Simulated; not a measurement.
# LaF6, r2SCAN: a self-consistent calculation at fixed positions

Program: an electronic-structure code (development build), plane waves with its own PAW datasets. The system is an isolated atom, molecule or cluster in a periodic box.

## Input

Lengths are in Å, energies in eV and positions fractional. Keys for the starting density, mixing and convergence are left out.

```yaml
crystal:
  lattice:
    - [13.663365, 0.0, 0.0]
    - [0.0, 13.663365, 0.0]
    - [0.0, 0.0, 13.663365]
  atoms:
    - { symbol: La, position: [0.5, 0.5, 0.5] }
    - { symbol: F, position: [0.695052702, 0.5, 0.5] }
    - { symbol: F, position: [0.5, 0.695052702, 0.5] }
    - { symbol: F, position: [0.304947298, 0.5, 0.5] }
    - { symbol: F, position: [0.5, 0.304947298, 0.5] }
    - { symbol: F, position: [0.5, 0.5, 0.695052702] }
    - { symbol: F, position: [0.5, 0.5, 0.304947298] }
kpoints:
  mp_grid: { grid: [1, 1, 1], shift: [0.0, 0.0, 0.0] }
magnetization:
  spin_polarized: false
scf:
  occupations: { method: fermi_dirac }
  lower_state_search: "off"
hamiltonian:
  pseudopotentials: { kind: paw }
  xc: r2scan
total_charge: 1
basis:
  ecutwfc: 500
```

## Result

- Free energy: -11103.8142 eV per cell, -1586.2592 eV per atom (its zero depends on the PAW datasets)
- Energy extrapolated to zero smearing: -11103.2706 eV per cell
- Valence electrons: 52
- k-points at the start of the run: 1
- Spin: not polarised

Electrons near each atom are the smooth valence density's integral over a sphere (radii in Å: La 1.40, F 0.96). The spheres may overlap, only waves up to 11 Å⁻¹ are summed, and the values aren't ionic charges.

| Atom | Electrons |
|---|---|
| La 1 | 7.79 |
| F 2 | 6.39 |
| F 3 | 6.39 |
| F 4 | 6.39 |
| F 5 | 6.39 |
| F 6 | 6.39 |
| F 7 | 6.39 |

Long-wave Fourier components of the smooth valence density, as its integral over the cell times exp(-iG·r), in electrons:

| h k l | d, Å | Re | Im |
|---|---|---|---|
| 0 0 1 | 13.663 | -41.7 | 0.00 |
| 0 1 0 | 13.663 | -41.7 | 0.00 |
| 1 0 0 | 13.663 | -41.7 | 0.00 |
| 0 1 1 | 9.662 | 31.7 | 0.00 |
| 0 1 -1 | 9.662 | 31.7 | 0.00 |
| 1 0 1 | 9.662 | 31.7 | 0.00 |
| 1 0 -1 | 9.662 | 31.7 | 0.00 |
| 1 1 0 | 9.662 | 31.7 | 0.00 |
| 1 -1 0 | 9.662 | 31.7 | 0.00 |
| 1 1 1 | 7.888 | -22.1 | 0.00 |
| 1 1 -1 | 7.888 | -22.1 | 0.00 |
| 1 -1 1 | 7.888 | -22.1 | 0.00 |
| 1 -1 -1 | 7.888 | -22.1 | 0.00 |
| 0 0 2 | 6.832 | 24.4 | 0.00 |

This state isn't known to be the ground state.
